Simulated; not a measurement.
# Cr4O6, r2SCAN: a self-consistent calculation at fixed positions

Program: an electronic-structure code (development build), plane waves with its own PAW datasets. The cell matches entry 9015442 of the Crystallography Open Database, at 1.025 times its volume per atom.

## Input

Lengths are in Å, energies in eV and positions fractional. Keys for the starting density, mixing and convergence are left out.

```yaml
crystal:
  lattice:
    - [4.712708, 0.0, 0.0]
    - [-2.356354, 1.360444, 4.349393]
    - [2.356354, -4.081332, 0.0]
  atoms:
    - { symbol: Cr, position: [0.3452, 0.0356, 0.3452] }
    - { symbol: Cr, position: [0.1548, 0.4644, 0.1548] }
    - { symbol: Cr, position: [0.6548, 0.9644, 0.6548] }
    - { symbol: Cr, position: [0.8452, 0.5356, 0.8452] }
    - { symbol: O, position: [0.5669, 0.75, 0.25] }
    - { symbol: O, position: [0.25, 0.75, 0.9331] }
    - { symbol: O, position: [0.9331, 0.75, 0.5669] }
    - { symbol: O, position: [0.4331, 0.25, 0.75] }
    - { symbol: O, position: [0.75, 0.25, 0.0669] }
    - { symbol: O, position: [0.0669, 0.25, 0.4331] }
kpoints:
  mp_grid: { grid: [5, 4, 5], shift: [0.5, 0.0, 0.5] }
magnetization:
  spin_polarized: false
scf:
  occupations: { method: fermi_dirac, width: 0.0104 }
  lower_state_search: "off"
hamiltonian:
  pseudopotentials: { kind: paw }
  xc: r2scan
basis:
  ecutwfc: 500
```

## Result

- Free energy: -16943.5685 eV per cell, -1694.3568 eV per atom (its zero depends on the PAW datasets)
- Energy extrapolated to zero smearing: -16943.5672 eV per cell
- Valence electrons: 92
- k-points at the start of the run: 33
- Spin: not polarised

Electrons near each atom are the smooth valence density's integral over a sphere (radii in Å: Cr 1.40, O 0.95). The spheres may overlap, only waves up to 11 Å⁻¹ are summed, and the values aren't ionic charges.

| Atom | Electrons |
|---|---|
| Cr 1 | 15.09 |
| Cr 2 | 15.09 |
| Cr 3 | 15.09 |
| Cr 4 | 15.09 |
| O 5 | 5.91 |
| O 6 | 5.91 |
| O 7 | 5.91 |
| O 8 | 5.91 |
| O 9 | 5.91 |
| O 10 | 5.91 |

Long-wave Fourier components of the smooth valence density, as its integral over the cell times exp(-iG·r), in electrons:

| h k l | d, Å | Re | Im |
|---|---|---|---|
| 0 1 -1 | 3.460 | -16.6 | 0.00 |
| 1 -1 0 | 3.460 | -16.6 | 0.00 |
| 1 0 1 | 3.460 | -16.6 | 0.00 |
| 0 1 1 | 2.548 | -22.8 | 0.00 |
| 1 1 0 | 2.548 | -22.8 | 0.00 |
| 1 -2 1 | 2.548 | -22.8 | 0.00 |
| 1 0 -1 | 2.356 | 20.1 | 0.00 |
| 1 -1 2 | 2.356 | 20.1 | 0.00 |
| 2 -1 1 | 2.356 | 20.1 | 0.00 |
| 0 2 0 | 2.175 | 5.69 | 0.00 |
| 1 0 2 | 2.072 | 16.4 | 0.00 |
| 1 1 -1 | 2.072 | 16.4 | 0.00 |
| 1 -2 2 | 2.072 | -16.4 | 0.00 |
| 1 -1 -1 | 2.072 | -16.4 | 0.00 |

This state isn't known to be the ground state.
